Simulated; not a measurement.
# Br8Pa2, ωPBEh: a self-consistent calculation at fixed positions

Program: an electronic-structure code (development build), plane waves with its own PAW datasets. The cell is a known structure type with other elements put in, at an estimated volume. It was generated, and needn't be a real material.

## Input

Lengths are in Å, energies in eV and positions fractional. Keys for the starting density, mixing and convergence are left out.

```yaml
crystal:
  lattice:
    - [-4.393158, 4.393158, 3.923268]
    - [4.393158, -4.393158, 3.923268]
    - [4.393158, 4.393158, -3.923268]
  atoms:
    - { symbol: Br, position: [0.352, 0.795, 0.557] }
    - { symbol: Br, position: [0.795, 0.738, 0.443] }
    - { symbol: Br, position: [0.738, 0.795, 0.943] }
    - { symbol: Br, position: [0.795, 0.352, 0.057] }
    - { symbol: Br, position: [0.648, 0.205, 0.443] }
    - { symbol: Br, position: [0.205, 0.648, 0.943] }
    - { symbol: Br, position: [0.262, 0.205, 0.057] }
    - { symbol: Br, position: [0.205, 0.262, 0.557] }
    - { symbol: Pa, position: [0.125, 0.875, 0.25] }
    - { symbol: Pa, position: [0.875, 0.125, 0.75] }
kpoints:
  mp_grid: { grid: [2, 2, 2], shift: [0, 0, 0] }
magnetization:
  spin_polarized: false
scf:
  occupations: { method: gaussian, width: 0.0149 }
hamiltonian:
  pseudopotentials: { kind: paw }
  xc: wpbeh
basis:
  ecutwfc: 420
```

## Result

The hybrid ran on the mesh above. Its free energy and density were then corrected to a 3×3×3 mesh, by adding the change that a PBE run showed between the two meshes.

- Free energy: -49559.2282 eV per cell, -4955.9228 eV per atom (its zero depends on the PAW datasets)
- Valence electrons: 82
- k-points at the start of the run: 4
- Spin: not polarised

Electrons near each atom are the smooth valence density's integral over a sphere (radii in Å: Br 1.40, Pa 1.40). The spheres may overlap, only waves up to 11 Å⁻¹ are summed, and the values aren't ionic charges.

| Atom | Electrons |
|---|---|
| Br 1 | 6.16 |
| Br 2 | 6.16 |
| Br 3 | 6.16 |
| Br 4 | 6.16 |
| Br 5 | 6.16 |
| Br 6 | 6.16 |
| Br 7 | 6.16 |
| Br 8 | 6.16 |
| Pa 9 | 9.56 |
| Pa 10 | 9.56 |

Long-wave Fourier components of the smooth valence density, as its integral over the cell times exp(-iG·r), in electrons:

| h k l | d, Å | Re | Im |
|---|---|---|---|
| 0 1 0 | 5.853 | 12.0 | 0.00 |
| 0 1 -1 | 5.853 | -12.0 | 0.00 |
| 1 0 0 | 5.853 | 12.0 | 0.00 |
| 1 0 -1 | 5.853 | 12.0 | 0.00 |
| 1 -1 1 | 4.393 | -19.4 | 0.00 |
| 1 -1 -1 | 4.393 | 19.4 | 0.00 |
| 1 -2 0 | 3.513 | -0.28 | 0.00 |
| 2 -1 -1 | 3.513 | 0.28 | 0.00 |
| 0 1 1 | 3.513 | 0.28 | 0.00 |
| 0 1 -2 | 3.513 | -0.28 | 0.00 |
| 1 0 1 | 3.513 | -0.28 | 0.00 |
| 1 0 -2 | 3.513 | -0.28 | 0.00 |
| 1 -2 1 | 3.513 | -0.28 | 0.00 |
| 2 -1 0 | 3.513 | -0.28 | 0.00 |

This state isn't known to be the ground state.
